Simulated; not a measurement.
# Hg2As4S8, r2SCAN: a self-consistent calculation at fixed positions

Program: an electronic-structure code (development build), plane waves with its own PAW datasets. The cell is a known structure type with other elements put in, at an estimated volume. It was generated, and needn't be a real material.

## Input

Lengths are in Å, energies in eV and positions fractional. Keys for the starting density, mixing and convergence are left out.

```yaml
crystal:
  lattice:
    - [0.0, 5.249394, 5.249394]
    - [5.249394, 0.0, 5.249394]
    - [5.249394, 5.249394, 0.0]
  atoms:
    - { symbol: Hg, position: [0.0, 0.0, 0.0] }
    - { symbol: Hg, position: [0.25, 0.25, 0.25] }
    - { symbol: As, position: [0.625, 0.625, 0.625] }
    - { symbol: As, position: [0.125, 0.625, 0.625] }
    - { symbol: As, position: [0.625, 0.625, 0.125] }
    - { symbol: As, position: [0.625, 0.125, 0.625] }
    - { symbol: S, position: [0.388, 0.388, 0.388] }
    - { symbol: S, position: [0.414, 0.862, 0.862] }
    - { symbol: S, position: [0.388, 0.388, 0.836] }
    - { symbol: S, position: [0.862, 0.414, 0.862] }
    - { symbol: S, position: [0.836, 0.388, 0.388] }
    - { symbol: S, position: [0.862, 0.862, 0.862] }
    - { symbol: S, position: [0.388, 0.836, 0.388] }
    - { symbol: S, position: [0.862, 0.862, 0.414] }
kpoints:
  mp_grid: { grid: [3, 3, 3], shift: [0.0, 0.0, 0.0] }
magnetization:
  spin_polarized: false
scf:
  occupations: { method: fermi_dirac }
  lower_state_search: "off"
hamiltonian:
  pseudopotentials: { kind: paw }
  xc: r2scan
basis:
  ecutwfc: 500
```

## Result

- Free energy: -54360.2151 eV per cell, -3882.8725 eV per atom (its zero depends on the PAW datasets)
- Energy extrapolated to zero smearing: -54360.2066 eV per cell
- Valence electrons: 148
- k-points at the start of the run: 4
- Spin: not polarised

Electrons near each atom are the smooth valence density's integral over a sphere (radii in Å: Hg 1.40, As 1.40, S 1.32). The spheres may overlap, only waves up to 11 Å⁻¹ are summed, and the values aren't ionic charges.

| Atom | Electrons |
|---|---|
| Hg 1 | 18.63 |
| Hg 2 | 18.63 |
| As 3 | 13.97 |
| As 4 | 13.97 |
| As 5 | 13.97 |
| As 6 | 13.97 |
| S 7 | 5.40 |
| S 8 | 5.40 |
| S 9 | 5.40 |
| S 10 | 5.40 |
| S 11 | 5.40 |
| S 12 | 5.40 |
| S 13 | 5.40 |
| S 14 | 5.40 |

Long-wave Fourier components of the smooth valence density, as its integral over the cell times exp(-iG·r), in electrons:

| h k l | d, Å | Re | Im |
|---|---|---|---|
| 0 0 1 | 6.061 | -4.56 | 4.56 |
| 0 1 0 | 6.061 | -4.56 | 4.56 |
| 1 0 0 | 6.061 | -4.56 | 4.56 |
| 1 1 1 | 6.061 | -4.56 | -4.56 |
| 0 1 -1 | 3.712 | 29.6 | 0.00 |
| 1 0 -1 | 3.712 | 29.6 | 0.00 |
| 1 1 2 | 3.712 | 29.6 | 0.00 |
| 1 2 1 | 3.712 | 29.6 | 0.00 |
| 1 -1 0 | 3.712 | 29.6 | 0.00 |
| 2 1 1 | 3.712 | 29.6 | 0.00 |
| 0 1 2 | 3.166 | 26.9 | 26.9 |
| 0 2 1 | 3.166 | 26.9 | 26.9 |
| 1 0 2 | 3.166 | 26.9 | 26.9 |
| 1 1 -1 | 3.166 | 26.9 | -26.9 |

This state isn't known to be the ground state.
